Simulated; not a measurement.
# MnCuN2, a composed functional: a self-consistent calculation at fixed positions

Program: an electronic-structure code (development build), plane waves with its own PAW datasets. The cell is a known structure type with other elements put in, then strained and with its atoms displaced. It was generated, and needn't be a real material.

## Input

Lengths are in Å, energies in eV and positions fractional. Keys for the starting density, mixing and convergence are left out.

```yaml
crystal:
  lattice:
    - [3.038732, 0.038801, 0.080468]
    - [-1.485763, 2.626543, -0.076484]
    - [0.126748, -1.841544, 5.76985]
  atoms:
    - { symbol: Mn, position: [0.496996, 0.988276, 0.490036], spin: 4.5 }
    - { symbol: Cu, position: [0.023017, 0.009133, 0.994378], spin: 1.0 }
    - { symbol: "N", position: [0.118186, 0.254868, 0.359052], spin: 0.0 }
    - { symbol: "N", position: [0.868989, 0.748256, 0.638872], spin: 0.0 }
kpoints:
  mp_grid: { grid: [4, 4, 2], shift: [0, 0, 0] }
magnetization:
  spin_polarized: true
scf:
  occupations: { method: fermi_dirac }
hamiltonian:
  pseudopotentials: { kind: paw }
  xc:
    exchange: pbe
    correlation: pbe
    exx: { coeff: 0.42, omega: 0.335 }
basis:
  ecutwfc: 420
```

## Result

The hybrid ran on the mesh above. Its free energy and density were then corrected to a 7×7×3 mesh, by adding the change that a PBE run showed between the two meshes.

- Free energy: -11286.1757 eV per cell, -2821.5439 eV per atom (its zero depends on the PAW datasets)
- Valence electrons: 44
- k-points at the start of the run: 20
- Spin: collinear
- Total spin moment of the cell: about 1.9 μB

Electrons near each atom are the smooth valence density's integral over a sphere (radii in Å: Mn 1.40, Cu 1.40, N 1.02). The spheres may overlap, only waves up to 11 Å⁻¹ are summed, and the values aren't ionic charges. The spin moments are the program's own, from other spheres that don't overlap.

| Atom | Electrons | Spin moment, μB |
|---|---|---|
| Mn 1 | 15.76 | 3.00 |
| Cu 2 | 18.40 | -0.09 |
| N 3 | 4.94 | -0.60 |
| N 4 | 4.88 | -0.68 |

Long-wave Fourier components of the smooth valence density, as its integral over the cell times exp(-iG·r), in electrons:

| h k l | d, Å | Re | Im |
|---|---|---|---|
| 0 0 1 | 5.738 | -1.53 | -0.24 |
| 0 0 2 | 2.869 | 22.9 | 2.25 |
| 1 0 0 | 2.645 | 8.50 | -1.99 |
| 0 1 -1 | 2.625 | 8.99 | -1.44 |
| 1 -1 0 | 2.551 | 8.32 | -0.46 |
| 1 -1 1 | 2.533 | 23.2 | -0.60 |
| 1 0 -1 | 2.521 | 22.8 | -2.76 |
| 0 1 0 | 2.508 | 22.3 | -0.11 |
| 1 0 1 | 2.298 | 16.0 | -0.93 |
| 0 1 -2 | 2.282 | 16.0 | -1.93 |
| 1 -1 -1 | 2.171 | 15.5 | -2.65 |
| 1 -1 2 | 2.138 | 0.33 | -0.99 |
| 1 0 -2 | 2.074 | 0.28 | -1.81 |
| 0 1 1 | 2.069 | 0.92 | -1.29 |

This state isn't known to be the ground state.
